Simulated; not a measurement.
# Co4BaAs2, a composed functional: a self-consistent calculation at fixed positions

Program: an electronic-structure code (development build), plane waves with its own PAW datasets. The cell is a known structure type with other elements put in, at an estimated volume. It was generated, and needn't be a real material.

## Input

Lengths are in Å, energies in eV and positions fractional. Keys for the starting density, mixing and convergence are left out.

```yaml
crystal:
  lattice:
    - [2.080902, 3.604226, 0.0]
    - [-2.080902, 3.604226, 0.0]
    - [0.0, -2.402817, 8.019218]
  atoms:
    - { symbol: Co, position: [0.1438, 0.1438, 0.4314] }
    - { symbol: Co, position: [0.8562, 0.8562, 0.5686] }
    - { symbol: Co, position: [0.4423, 0.4423, 0.3269] }
    - { symbol: Co, position: [0.5577, 0.5577, 0.6731] }
    - { symbol: Ba, position: [0.0, 0.0, 0.0] }
    - { symbol: As, position: [0.2436, 0.2436, 0.7308] }
    - { symbol: As, position: [0.7564, 0.7564, 0.2692] }
kpoints:
  mp_grid: { grid: [5, 5, 3], shift: [0.0, 0.0, 0.5] }
magnetization:
  spin_polarized: false
scf:
  occupations: { method: fermi_dirac }
  lower_state_search: "off"
hamiltonian:
  pseudopotentials: { kind: paw }
  xc: { exchange: r2scan, correlation: pbe }
basis:
  ecutwfc: 500
```

## Result

- Free energy: -36215.7897 eV per cell, -5173.6842 eV per atom (its zero depends on the PAW datasets)
- Energy extrapolated to zero smearing: -36215.6209 eV per cell
- Valence electrons: 108
- k-points at the start of the run: 24
- Spin: not polarised

Electrons near each atom are the smooth valence density's integral over a sphere (radii in Å: Co 1.39, Ba 1.40, As 1.40). The spheres may overlap, only waves up to 11 Å⁻¹ are summed, and the values aren't ionic charges.

| Atom | Electrons |
|---|---|
| Co 1 | 16.73 |
| Co 2 | 16.73 |
| Co 3 | 16.75 |
| Co 4 | 16.75 |
| Ba 5 | 7.44 |
| As 6 | 14.36 |
| As 7 | 14.36 |

Long-wave Fourier components of the smooth valence density, as its integral over the cell times exp(-iG·r), in electrons:

| h k l | d, Å | Re | Im |
|---|---|---|---|
| 0 0 1 | 8.019 | -39.5 | 0.00 |
| 0 0 2 | 4.010 | -15.4 | 0.00 |
| 1 1 -1 | 3.564 | -3.28 | 0.00 |
| 0 1 0 | 3.564 | -3.28 | 0.00 |
| 1 0 0 | 3.564 | -3.28 | 0.00 |
| 0 1 -1 | 3.453 | -3.66 | 0.00 |
| 1 0 -1 | 3.453 | -3.66 | 0.00 |
| 1 1 0 | 3.453 | -3.66 | 0.00 |
| 1 1 -2 | 3.092 | 4.12 | 0.00 |
| 0 1 1 | 3.092 | 4.12 | 0.00 |
| 1 0 1 | 3.092 | 4.12 | 0.00 |
| 0 1 -2 | 2.885 | 8.23 | 0.00 |
| 1 0 -2 | 2.885 | 8.23 | 0.00 |
| 1 1 1 | 2.885 | 8.23 | 0.00 |

This state isn't known to be the ground state.
